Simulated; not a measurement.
# Hf2Ni, r2SCAN: a self-consistent calculation at fixed positions

Program: an electronic-structure code (development build), plane waves with its own PAW datasets. The cell is a known structure type with other elements put in, at an estimated volume. It was generated, and needn't be a real material.

## Input

Lengths are in Å, energies in eV and positions fractional. Keys for the starting density, mixing and convergence are left out.

```yaml
crystal:
  lattice:
    - [0.0, 3.088954, 0.0]
    - [3.088954, 0.0, 0.0]
    - [1.544477, 1.544477, -5.547908]
  atoms:
    - { symbol: Hf, position: [0.34, 0.34, 0.32] }
    - { symbol: Hf, position: [0.66, 0.66, 0.68] }
    - { symbol: Ni, position: [0.0, 0.0, 0.0] }
kpoints:
  mp_grid: { grid: [6, 6, 3], shift: [0.5, 0.5, 0.0] }
magnetization:
  spin_polarized: false
scf:
  occupations: { method: fermi_dirac, width: 0.0583 }
  lower_state_search: "off"
hamiltonian:
  pseudopotentials: { kind: paw }
  xc: r2scan
basis:
  ecutwfc: 500
```

## Result

- Free energy: -37312.0439 eV per cell, -12437.3480 eV per atom (its zero depends on the PAW datasets)
- Energy extrapolated to zero smearing: -37312.0305 eV per cell
- Valence electrons: 70
- k-points at the start of the run: 33
- Spin: not polarised

Electrons near each atom are the smooth valence density's integral over a sphere (radii in Å: Hf 1.40, Ni 1.38). The spheres may overlap, only waves up to 11 Å⁻¹ are summed, and the values aren't ionic charges.

| Atom | Electrons |
|---|---|
| Hf 1 | 24.10 |
| Hf 2 | 24.10 |
| Ni 3 | 17.71 |

Long-wave Fourier components of the smooth valence density, as the integral over the cell of the density times exp(-iG·r), in electrons:

| h k l | d, Å | Re | Im |
|---|---|---|---|
| 0 0 1 | 5.548 | -2.95 | 0.00 |
| 0 1 0 | 2.976 | -4.90 | 0.00 |
| 1 0 0 | 2.976 | -4.90 | 0.00 |
| 0 1 1 | 2.976 | -4.90 | 0.00 |
| 1 0 1 | 2.976 | -4.90 | 0.00 |
| 0 0 2 | 2.774 | -7.76 | 0.00 |
| 0 1 -1 | 2.371 | 40.6 | 0.00 |
| 1 0 -1 | 2.371 | 40.6 | 0.00 |
| 0 1 2 | 2.371 | 40.6 | 0.00 |
| 1 0 2 | 2.371 | 40.6 | 0.00 |
| 1 1 1 | 2.184 | 37.9 | 0.00 |
| 1 -1 0 | 2.184 | 37.9 | 0.00 |
| 1 1 0 | 2.032 | 0.13 | 0.00 |
| 1 1 2 | 2.032 | 0.13 | 0.00 |

This state isn't known to be the ground state. Spin polarisation was switched off, and a magnetic state may lie much lower.
